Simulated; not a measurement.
# Ba2Ir2In8, PBE: a self-consistent calculation at fixed positions

Program: an electronic-structure code (development build), plane waves with its own PAW datasets. The cell is strained, with displaced atoms. It was generated, and needn't be a real material.

## Input

Lengths are in Å, energies in eV and positions fractional. Keys for the starting density, mixing and convergence are left out.

```yaml
crystal:
  lattice:
    - [8.563255, 0.004178, -0.038306]
    - [0.002125, 4.433688, 0.008644]
    - [-0.035046, 0.015547, 7.99303]
  atoms:
    - { symbol: Ba, position: [0.229832, 0.012491, 0.599744] }
    - { symbol: Ba, position: [0.744626, 0.994079, 0.412444] }
    - { symbol: Ir, position: [0.234313, 0.960403, 0.195245] }
    - { symbol: Ir, position: [0.737091, 0.978553, 0.81717] }
    - { symbol: In, position: [0.062375, 0.528551, 0.315782] }
    - { symbol: In, position: [0.431843, 0.541187, 0.314847] }
    - { symbol: In, position: [0.563725, 0.549627, 0.7025] }
    - { symbol: In, position: [0.902109, 0.537073, 0.71377] }
    - { symbol: In, position: [0.24868, 0.521874, 0.953711] }
    - { symbol: In, position: [0.732236, 0.465868, 0.03975] }
    - { symbol: In, position: [0.977499, 0.987053, 0.981624] }
    - { symbol: In, position: [0.520978, 0.99326, 0.00429] }
kpoints:
  mp_grid: { grid: [2, 4, 3], shift: [0.5, 0.5, 0.5] }
magnetization:
  spin_polarized: false
scf:
  occupations: { method: fermi_dirac }
  lower_state_search: "off"
hamiltonian:
  pseudopotentials: { kind: paw }
  xc: pbe
basis:
  ecutwfc: 420
```

## Result

- Free energy: -80554.5516 eV per cell, -6712.8793 eV per atom (its zero depends on the PAW datasets)
- Energy extrapolated to zero smearing: -80554.4968 eV per cell
- Valence electrons: 158
- k-points at the start of the run: 12
- Spin: not polarised

Electrons near each atom are the smooth valence density's integral over a sphere (radii in Å: Ba 1.40, Ir 1.40, In 1.40). The spheres may overlap, only waves up to 11 Å⁻¹ are summed, and the values aren't ionic charges.

| Atom | Electrons |
|---|---|
| Ba 1 | 7.41 |
| Ba 2 | 7.42 |
| Ir 3 | 15.92 |
| Ir 4 | 16.35 |
| In 5 | 11.51 |
| In 6 | 11.47 |
| In 7 | 11.58 |
| In 8 | 11.62 |
| In 9 | 11.46 |
| In 10 | 11.60 |
| In 11 | 11.66 |
| In 12 | 11.70 |

Long-wave Fourier components of the smooth valence density, as its integral over the cell times exp(-iG·r), in electrons:

| h k l | d, Å | Re | Im |
|---|---|---|---|
| 1 0 0 | 8.563 | -1.25 | 5.29 |
| 0 0 1 | 7.993 | 28.7 | 2.71 |
| 1 0 -1 | 5.869 | 31.0 | 5.52 |
| 1 0 1 | 5.817 | -32.7 | 3.54 |
| 0 1 0 | 4.434 | -0.46 | 14.8 |
| 2 0 0 | 4.282 | -14.0 | -5.92 |
| 0 0 2 | 3.996 | -8.65 | 7.71 |
| 1 1 0 | 3.939 | 5.16 | 0.78 |
| 1 -1 0 | 3.936 | -1.13 | 2.38 |
| 0 1 1 | 3.884 | 12.9 | -0.60 |
| 0 1 -1 | 3.871 | 13.6 | -0.58 |
| 2 0 -1 | 3.788 | -5.92 | -0.46 |
| 2 0 1 | 3.760 | -10.7 | -4.36 |
| 1 0 -2 | 3.634 | 5.47 | -0.40 |

This state isn't known to be the ground state.
